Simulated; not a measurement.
# Lu2Co2SiC, r2SCAN0: a self-consistent calculation at fixed positions

Program: an electronic-structure code (development build), plane waves with its own PAW datasets. The cell is a known structure type with other elements put in, at an estimated volume. It was generated, and needn't be a real material.

## Input

Lengths are in Å, energies in eV and positions fractional. Keys for the starting density, mixing and convergence are left out.

```yaml
crystal:
  lattice:
    - [-1.89614, 2.904746, 4.243674]
    - [3.79228, 0.0, 0.0]
    - [1.89614, 2.904746, -4.243674]
  atoms:
    - { symbol: Lu, position: [0.30941, 0.80941, 0.69059] }
    - { symbol: Lu, position: [0.69059, 0.19059, 0.30941] }
    - { symbol: Co, position: [0.7949, 0.5, 0.7949], spin: 3.0 }
    - { symbol: Co, position: [0.2051, 0.5, 0.2051], spin: -3.0 }
    - { symbol: Si, position: [0.0, 0.0, 0.0] }
    - { symbol: C, position: [0.5, 0.5, 0.5] }
kpoints:
  mp_grid: { grid: [2, 3, 2], shift: [0, 0, 0] }
magnetization:
  spin_polarized: true
scf:
  occupations: { method: fermi_dirac }
hamiltonian:
  pseudopotentials: { kind: paw }
  xc: r2scan0
basis:
  ecutwfc: 500
```

## Result

- Free energy: -40628.0142 eV per cell, -6771.3357 eV per atom (its zero depends on the PAW datasets)
- Energy extrapolated to zero smearing: -40628.0078 eV per cell
- Valence electrons: 92
- Spin: collinear
- Total spin moment of the cell: about 0.7 μB

Electrons near each atom are the smooth valence density's integral over a sphere (radii in Å: Lu 1.40, Co 1.39, Si 1.40, C 1.06). The spheres may overlap, only waves up to 11 Å⁻¹ are summed, and the values aren't ionic charges. The spin moments are the program's own, from other spheres that don't overlap.

| Atom | Electrons | Spin moment, μB |
|---|---|---|
| Lu 1 | 22.88 | 0.06 |
| Lu 2 | 22.88 | 0.07 |
| Co 3 | 17.68 | 1.42 |
| Co 4 | 17.68 | -1.38 |
| Si 5 | 3.87 | 0.00 |
| C 6 | 4.25 | -0.02 |

Long-wave Fourier components of the smooth valence density, as its integral over the cell times exp(-iG·r), in electrons:

| h k l | d, Å | Re | Im |
|---|---|---|---|
| 0 0 1 | 4.794 | -7.80 | 0.01 |
| 1 0 0 | 4.794 | -7.79 | 0.02 |
| 1 0 -1 | 4.244 | 4.78 | 0.00 |
| 0 1 0 | 3.462 | -14.7 | 0.02 |
| 1 -1 -1 | 3.462 | -14.7 | -0.02 |
| 0 1 1 | 3.176 | -38.9 | 0.00 |
| 1 -1 0 | 3.176 | -38.9 | -0.01 |
| 1 0 1 | 2.905 | 16.0 | -0.01 |
| 1 0 -2 | 2.543 | 32.8 | 0.01 |
| 2 0 -1 | 2.543 | 32.8 | -0.01 |
| 0 1 -1 | 2.542 | 18.9 | -0.07 |
| 1 1 0 | 2.542 | 18.8 | -0.05 |
| 1 -1 -2 | 2.542 | 18.8 | 0.05 |
| 2 -1 -1 | 2.542 | 18.8 | 0.06 |

This state isn't known to be the ground state.
